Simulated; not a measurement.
# O7Sr2MoCo, a composed functional: a self-consistent calculation at fixed positions

Program: an electronic-structure code (development build), plane waves with its own PAW datasets. The cell is a crystal's, with a point defect. It was generated, and needn't be a real material.

## Input

Lengths are in Å, energies in eV and positions fractional. Keys for the starting density, mixing and convergence are left out.

```yaml
crystal:
  lattice:
    - [0.010019, 3.993977, 3.886792]
    - [3.997684, -0.009599, 3.90641]
    - [4.017165, 4.033076, -0.02908]
  atoms:
    - { symbol: O, position: [0.736689, 0.262582, 0.248045] }
    - { symbol: O, position: [0.264977, 0.730507, 0.254311] }
    - { symbol: O, position: [0.242764, 0.730229, 0.757022] }
    - { symbol: O, position: [0.748027, 0.253222, 0.737567] }
    - { symbol: O, position: [0.253541, 0.266381, 0.734544] }
    - { symbol: O, position: [0.738933, 0.731366, 0.266291] }
    - { symbol: Sr, position: [0.247771, 0.242848, 0.251433] }
    - { symbol: Sr, position: [0.752399, 0.740096, 0.739616] }
    - { symbol: Mo, position: [0.488064, 0.499593, 0.498589] }
    - { symbol: Co, position: [0.004186, 0.993044, 0.005885] }
    - { symbol: O, position: [0.815277, 0.174464, 0.584856] }
kpoints:
  mp_grid: { grid: [4, 4, 4], shift: [0.5, 0.0, 0.0] }
magnetization:
  spin_polarized: false
scf:
  occupations: { method: fermi_dirac, width: 0.033 }
  lower_state_search: "off"
hamiltonian:
  pseudopotentials: { kind: paw }
  xc: { exchange: { rpbe: 0.23, b88: 0.77 }, correlation: lyp }
total_charge: 2
basis:
  ecutwfc: 420
```

## Result

- Free energy: -21215.8523 eV per cell, -1928.7138 eV per atom (its zero depends on the PAW datasets)
- Energy extrapolated to zero smearing: -21215.8356 eV per cell
- Valence electrons: 91
- k-points at the start of the run: 32
- Spin: not polarised

Electrons near each atom are the smooth valence density's integral over a sphere (radii in Å: O 0.95, Sr 1.40, Mo 1.40, Co 1.39). The spheres may overlap, only waves up to 11 Å⁻¹ are summed, and the values aren't ionic charges.

| Atom | Electrons |
|---|---|
| O 1 | 5.65 |
| O 2 | 5.67 |
| O 3 | 5.64 |
| O 4 | 7.08 |
| O 5 | 5.70 |
| O 6 | 5.66 |
| Sr 7 | 8.01 |
| Sr 8 | 8.01 |
| Mo 9 | 13.96 |
| Co 10 | 16.53 |
| O 11 | 7.19 |

Long-wave Fourier components of the smooth valence density, as its integral over the cell times exp(-iG·r), in electrons:

| h k l | d, Å | Re | Im |
|---|---|---|---|
| 0 0 1 | 4.625 | -2.00 | 1.65 |
| 0 1 0 | 4.596 | 3.42 | -3.72 |
| 1 1 1 | 4.580 | -1.38 | 0.83 |
| 1 0 0 | 4.565 | 5.26 | 3.28 |
| 1 0 1 | 4.018 | 17.6 | -2.41 |
| 0 1 1 | 4.002 | 21.2 | 4.75 |
| 1 1 0 | 3.911 | 25.9 | 1.32 |
| 1 1 2 | 2.846 | 21.7 | -3.15 |
| 1 -1 0 | 2.825 | 16.8 | 2.95 |
| 0 1 -1 | 2.820 | 15.8 | 3.35 |
| 1 0 -1 | 2.800 | 19.3 | -5.14 |
| 1 2 1 | 2.794 | 18.7 | 5.72 |
| 2 1 1 | 2.785 | 15.7 | -0.57 |
| 1 0 2 | 2.430 | 9.76 | -0.97 |

This state isn't known to be the ground state.
